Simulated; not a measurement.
# NiCo3N, r2SCAN: a self-consistent calculation at fixed positions

Program: an electronic-structure code (development build), plane waves with its own PAW datasets. The cell is a known structure type with other elements put in, then strained and with its atoms displaced. It was generated, and needn't be a real material.

## Input

Lengths are in Å, energies in eV and positions fractional. Keys for the starting density, mixing and convergence are left out.

```yaml
crystal:
  lattice:
    - [3.500745, 0.004253, 0.010709]
    - [0.004253, 3.517648, -0.000704]
    - [0.010709, -0.000704, 3.531605]
  atoms:
    - { symbol: Ni, position: [0.003894, 0.004775, 0.005623] }
    - { symbol: Co, position: [0.996614, 0.503967, 0.497495] }
    - { symbol: Co, position: [0.489644, 0.9972, 0.497423] }
    - { symbol: Co, position: [0.504435, 0.493539, 0.007139] }
    - { symbol: "N", position: [0.503815, 0.505946, 0.507365] }
kpoints:
  mp_grid: { grid: [5, 5, 5], shift: [0.5, 0.0, 0.0] }
magnetization:
  spin_polarized: false
scf:
  occupations: { method: fermi_dirac }
  lower_state_search: "off"
hamiltonian:
  pseudopotentials: { kind: paw }
  xc: r2scan
basis:
  ecutwfc: 500
```

## Result

- Free energy: -21622.6523 eV per cell, -4324.5305 eV per atom (its zero depends on the PAW datasets)
- Energy extrapolated to zero smearing: -21622.4954 eV per cell
- Valence electrons: 74
- k-points at the start of the run: 63
- Spin: not polarised

Electrons near each atom are the smooth valence density's integral over a sphere (radii in Å: Ni 1.38, Co 1.39, N 1.02). The spheres may overlap, only waves up to 11 Å⁻¹ are summed, and the values aren't ionic charges.

| Atom | Electrons |
|---|---|
| Ni 1 | 18.13 |
| Co 2 | 18.34 |
| Co 3 | 18.30 |
| Co 4 | 18.26 |
| N 5 | 5.82 |

Long-wave Fourier components of the smooth valence density, as its integral over the cell times exp(-iG·r), in electrons:

| h k l | d, Å | Re | Im |
|---|---|---|---|
| 0 0 1 | 3.532 | -2.60 | -1.40 |
| 0 1 0 | 3.518 | -2.57 | -0.27 |
| 1 0 0 | 3.501 | -2.54 | -0.48 |
| 1 0 1 | 2.494 | 3.71 | 0.38 |
| 0 1 -1 | 2.493 | 3.76 | -1.36 |
| 0 1 1 | 2.492 | 3.70 | -1.49 |
| 1 1 0 | 2.484 | 3.74 | -1.61 |
| 1 0 -1 | 2.479 | 3.70 | 0.49 |
| 1 -1 0 | 2.478 | 3.71 | -1.73 |
| 1 1 1 | 2.036 | 37.5 | 0.06 |
| 1 -1 1 | 2.033 | 37.5 | -0.12 |
| 1 1 -1 | 2.028 | 37.5 | 0.86 |
| 1 -1 -1 | 2.024 | 37.4 | 0.67 |
| 0 0 2 | 1.766 | 36.6 | -1.05 |

This state isn't known to be the ground state.
